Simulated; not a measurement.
# La2MnO4, PBE: a self-consistent calculation at fixed positions

Program: an electronic-structure code (development build), plane waves with its own PAW datasets. The cell is a known structure type with other elements put in, then strained and with its atoms displaced. It was generated, and needn't be a real material.

## Input

Lengths are in Å, energies in eV and positions fractional. Keys for the starting density, mixing and convergence are left out.

```yaml
crystal:
  lattice:
    - [-0.015168, 3.824695, 0.014689]
    - [3.792614, -0.015168, -0.074456]
    - [2.011565, 1.880528, -6.38071]
  atoms:
    - { symbol: La, position: [0.392339, 0.335901, 0.249722] }
    - { symbol: La, position: [0.67828, 0.718416, 0.697956] }
    - { symbol: Mn, position: [0.990619, 0.009775, 0.012564] }
    - { symbol: O, position: [0.503452, 0.976783, 0.013171] }
    - { symbol: O, position: [0.004672, 0.450535, 0.978926] }
    - { symbol: O, position: [0.132359, 0.179504, 0.691371] }
    - { symbol: O, position: [0.829291, 0.872797, 0.305103] }
kpoints:
  mp_grid: { grid: [5, 5, 3], shift: [0.5, 0.0, 0.5] }
magnetization:
  spin_polarized: false
scf:
  occupations: { method: fermi_dirac }
  lower_state_search: "off"
hamiltonian:
  pseudopotentials: { kind: paw }
  xc: pbe
basis:
  ecutwfc: 420
```

## Result

- Free energy: -18675.3926 eV per cell, -2667.9132 eV per atom (its zero depends on the PAW datasets)
- Energy extrapolated to zero smearing: -18675.3079 eV per cell
- Valence electrons: 61
- k-points at the start of the run: 38
- Spin: not polarised

Electrons near each atom are the smooth valence density's integral over a sphere (radii in Å: La 1.40, Mn 1.40, O 0.95). The spheres may overlap, only waves up to 11 Å⁻¹ are summed, and the values aren't ionic charges.

| Atom | Electrons |
|---|---|
| La 1 | 8.36 |
| La 2 | 8.24 |
| Mn 3 | 16.68 |
| O 4 | 5.80 |
| O 5 | 5.89 |
| O 6 | 5.63 |
| O 7 | 5.70 |

Long-wave Fourier components of the smooth valence density, as its integral over the cell times exp(-iG·r), in electrons:

| h k l | d, Å | Re | Im |
|---|---|---|---|
| 0 0 1 | 6.347 | 18.2 | -1.29 |
| 0 1 1 | 3.671 | 8.19 | -4.22 |
| 1 0 0 | 3.670 | 10.7 | 2.81 |
| 1 0 1 | 3.654 | 9.83 | 2.00 |
| 0 1 0 | 3.594 | 13.4 | -1.78 |
| 0 0 2 | 3.174 | 4.56 | -4.17 |
| 0 1 2 | 2.880 | 6.86 | -2.69 |
| 1 0 -1 | 2.848 | 7.47 | -2.97 |
| 1 0 2 | 2.827 | 7.62 | 0.30 |
| 0 1 -1 | 2.770 | 8.19 | -0.41 |
| 1 -1 0 | 2.703 | 16.0 | 5.32 |
| 1 1 1 | 2.682 | 16.0 | -4.31 |
| 1 -1 -1 | 2.517 | -0.27 | 3.08 |
| 1 1 2 | 2.490 | 0.01 | -3.38 |

This state isn't known to be the ground state.
